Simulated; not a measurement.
# Fe2F4, PBEsol +U: a self-consistent calculation at fixed positions

Program: an electronic-structure code (development build), plane waves with its own PAW datasets. The cell is a known structure type with other elements put in, at an estimated volume. It was generated, and needn't be a real material.

## Input

Lengths are in Å, energies in eV and positions fractional. Keys for the starting density, mixing and convergence are left out.

```yaml
crystal:
  lattice:
    - [4.88604928, 0.0, 0.0]
    - [0.0, 4.88604928, 0.0]
    - [0.0, 0.0, 3.21185268]
  atoms:
    - { symbol: Fe, position: [0.0, 0.0, 0.0], spin: 4.0 }
    - { symbol: Fe, position: [0.5, 0.5, 0.5], spin: -4.0 }
    - { symbol: F, position: [0.304, 0.304, 0.0] }
    - { symbol: F, position: [0.696, 0.696, 0.0] }
    - { symbol: F, position: [0.804, 0.196, 0.5] }
    - { symbol: F, position: [0.196, 0.804, 0.5] }
kpoints:
  mp_grid: { grid: [4, 4, 6], shift: [0.0, 0.0, 0.0] }
magnetization:
  spin_polarized: true
scf:
  occupations: { method: fermi_dirac }
hamiltonian:
  pseudopotentials: { kind: paw }
  xc: pbesol
  hubbard:
    projectors: all-electron-ortho-atomic
    sites: [{ species: Fe, l: d, u_eff: 6.71 }]
basis:
  ecutwfc: 420
```

## Result

- Free energy: -12097.3831 eV per cell, -2016.2305 eV per atom (its zero depends on the PAW datasets)
- Energy extrapolated to zero smearing: -12097.3831 eV per cell
- Valence electrons: 60
- k-points at the start of the run: 28
- Spin: collinear
- Total spin moment of the cell: about 0.0 μB

Electrons near each atom are the smooth valence density's integral over a sphere (radii in Å: Fe 1.40, F 0.96). The spheres may overlap, only waves up to 11 Å⁻¹ are summed, and the values aren't ionic charges. The spin moments are the program's own, from other spheres that don't overlap.

| Atom | Electrons | Spin moment, μB |
|---|---|---|
| Fe 1 | 15.20 | 3.51 |
| Fe 2 | 15.20 | -3.51 |
| F 3 | 6.73 | -0.01 |
| F 4 | 6.73 | -0.01 |
| F 5 | 6.73 | 0.01 |
| F 6 | 6.73 | 0.01 |

Long-wave Fourier components of the smooth valence density, as its integral over the cell times exp(-iG·r), in electrons:

| h k l | d, Å | Re | Im |
|---|---|---|---|
| 1 1 0 | 3.455 | 26.6 | 0.00 |
| 1 -1 0 | 3.455 | 26.6 | 0.00 |
| 0 1 1 | 2.684 | 14.3 | 0.00 |
| 0 1 -1 | 2.684 | 14.3 | 0.00 |
| 1 0 1 | 2.684 | 14.3 | 0.00 |
| 1 0 -1 | 2.684 | 14.3 | 0.00 |
| 0 2 0 | 2.443 | 5.05 | 0.00 |
| 2 0 0 | 2.443 | 5.05 | 0.00 |
| 1 1 1 | 2.352 | -16.4 | 0.00 |
| 1 1 -1 | 2.352 | -16.4 | 0.00 |
| 1 -1 1 | 2.352 | 16.4 | 0.00 |
| 1 -1 -1 | 2.352 | 16.4 | 0.00 |
| 1 2 0 | 2.185 | 10.5 | 0.00 |
| 1 -2 0 | 2.185 | -10.5 | 0.00 |

This state isn't known to be the ground state.
